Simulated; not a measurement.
# Ba2Zn2F8, r2SCAN: a self-consistent calculation at fixed positions

Program: an electronic-structure code (development build), plane waves with its own PAW datasets. The cell is strained, with displaced atoms. It was generated, and needn't be a real material.

## Input

Lengths are in Å, energies in eV and positions fractional. Keys for the starting density, mixing and convergence are left out.

```yaml
crystal:
  lattice:
    - [4.210254, -0.013853, -0.083496]
    - [2.12914, -7.449425, -0.119596]
    - [0.11616, -0.062482, -6.025011]
  atoms:
    - { symbol: Ba, position: [0.834417, 0.293413, 0.526467] }
    - { symbol: Ba, position: [0.157815, 0.698295, 0.03661] }
    - { symbol: Zn, position: [0.418949, 0.180229, 0.004267] }
    - { symbol: Zn, position: [0.577763, 0.822049, 0.492734] }
    - { symbol: F, position: [0.30304, 0.398725, 0.797574] }
    - { symbol: F, position: [0.689631, 0.606262, 0.29274] }
    - { symbol: F, position: [0.345671, 0.331699, 0.269397] }
    - { symbol: F, position: [0.67142, 0.673588, 0.765995] }
    - { symbol: F, position: [0.471091, 0.050286, 0.665734] }
    - { symbol: F, position: [0.517642, 0.944632, 0.173954] }
    - { symbol: F, position: [0.929375, 0.168636, 0.986081] }
    - { symbol: F, position: [0.091512, 0.846305, 0.505912] }
kpoints:
  mp_grid: { grid: [5, 3, 3], shift: [0.5, 0.0, 0.5] }
magnetization:
  spin_polarized: false
scf:
  occupations: { method: fermi_dirac }
  lower_state_search: "off"
hamiltonian:
  pseudopotentials: { kind: paw }
  xc: r2scan
basis:
  ecutwfc: 500
```

## Result

- Free energy: -25075.6483 eV per cell, -2089.6374 eV per atom (its zero depends on the PAW datasets)
- Energy extrapolated to zero smearing: -25075.6483 eV per cell
- Valence electrons: 100
- k-points at the start of the run: 23
- Spin: not polarised

Electrons near each atom are the smooth valence density's integral over a sphere (radii in Å: Ba 1.40, Zn 1.40, F 0.96). The spheres may overlap, only waves up to 11 Å⁻¹ are summed, and the values aren't ionic charges.

| Atom | Electrons |
|---|---|
| Ba 1 | 7.30 |
| Ba 2 | 7.30 |
| Zn 3 | 11.38 |
| Zn 4 | 11.51 |
| F 5 | 6.74 |
| F 6 | 6.75 |
| F 7 | 6.75 |
| F 8 | 6.74 |
| F 9 | 6.73 |
| F 10 | 6.74 |
| F 11 | 6.72 |
| F 12 | 6.72 |

Long-wave Fourier components of the smooth valence density, as its integral over the cell times exp(-iG·r), in electrons:

| h k l | d, Å | Re | Im |
|---|---|---|---|
| 0 1 0 | 7.441 | 7.54 | -0.03 |
| 0 0 1 | 6.021 | -0.38 | -0.53 |
| 0 1 1 | 4.728 | 1.32 | -16.2 |
| 0 1 -1 | 4.634 | -3.99 | -16.8 |
| 1 1 0 | 4.055 | -19.8 | -1.16 |
| 1 0 0 | 4.043 | -23.4 | -0.94 |
| 0 2 0 | 3.721 | -18.6 | 0.68 |
| 1 1 1 | 3.433 | -2.06 | 12.3 |
| 1 0 1 | 3.407 | 1.62 | -8.92 |
| 1 0 -1 | 3.308 | 0.25 | -12.6 |
| 1 1 -1 | 3.298 | 0.48 | 11.3 |
| 1 2 0 | 3.218 | 7.51 | -2.40 |
| 1 -1 0 | 3.200 | 5.02 | -0.24 |
| 0 2 1 | 3.195 | 3.61 | -22.1 |

This state isn't known to be the ground state.
